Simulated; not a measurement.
# RbF, r2SCAN0: a self-consistent calculation at fixed positions

Program: an electronic-structure code (development build), plane waves with its own PAW datasets. The cell matches entry 9008708 of the Crystallography Open Database, at 1.008 times its volume per atom.

## Input

Lengths are in Å, energies in eV and positions fractional. Keys for the starting density, mixing and convergence are left out.

```yaml
crystal:
  lattice:
    - [0.0, 2.82730672, 2.82730672]
    - [2.82730672, 0.0, 2.82730672]
    - [2.82730672, 2.82730672, 0.0]
  atoms:
    - { symbol: Rb, position: [0.0, 0.0, 0.0] }
    - { symbol: F, position: [0.5, 0.5, 0.5] }
kpoints:
  mp_grid: { grid: [3, 3, 3], shift: [0, 0, 0] }
magnetization:
  spin_polarized: false
scf:
  occupations: { method: fermi_dirac }
hamiltonian:
  pseudopotentials: { kind: paw }
  xc: r2scan0
basis:
  ecutwfc: 500
```

## Result

The hybrid ran on the mesh above. Its free energy and density were then corrected to a 6×6×6 mesh, by adding the change that an r2SCAN run showed between the two meshes.

- Free energy: -4089.8715 eV per cell, -2044.9358 eV per atom (its zero depends on the PAW datasets)
- Valence electrons: 16
- k-points at the start of the run: 4
- Spin: not polarised

Electrons near each atom are the smooth valence density's integral over a sphere (radii in Å: Rb 1.40, F 0.96). The spheres may overlap, only waves up to 11 Å⁻¹ are summed, and the values aren't ionic charges.

| Atom | Electrons |
|---|---|
| Rb 1 | 7.48 |
| F 2 | 6.73 |

Long-wave Fourier components of the smooth valence density, as its integral over the cell times exp(-iG·r), in electrons:

| h k l | d, Å | Re | Im |
|---|---|---|---|
| 0 1 0 | 3.265 | -1.24 | 0.00 |
| 1 0 0 | 3.265 | -1.24 | 0.00 |
| 1 1 1 | 3.265 | -1.24 | 0.00 |
| 0 0 1 | 3.265 | -1.24 | 0.00 |
| 0 1 1 | 2.827 | 9.33 | 0.00 |
| 1 0 1 | 2.827 | 9.33 | 0.00 |
| 1 1 0 | 2.827 | 9.33 | 0.00 |
| 1 1 2 | 1.999 | 5.82 | 0.00 |
| 1 2 1 | 1.999 | 5.82 | 0.00 |
| 1 -1 0 | 1.999 | 5.82 | 0.00 |
| 2 1 1 | 1.999 | 5.82 | 0.00 |
| 0 1 -1 | 1.999 | 5.82 | 0.00 |
| 1 0 -1 | 1.999 | 5.82 | 0.00 |
| 0 2 1 | 1.705 | -2.24 | 0.00 |

This state isn't known to be the ground state.
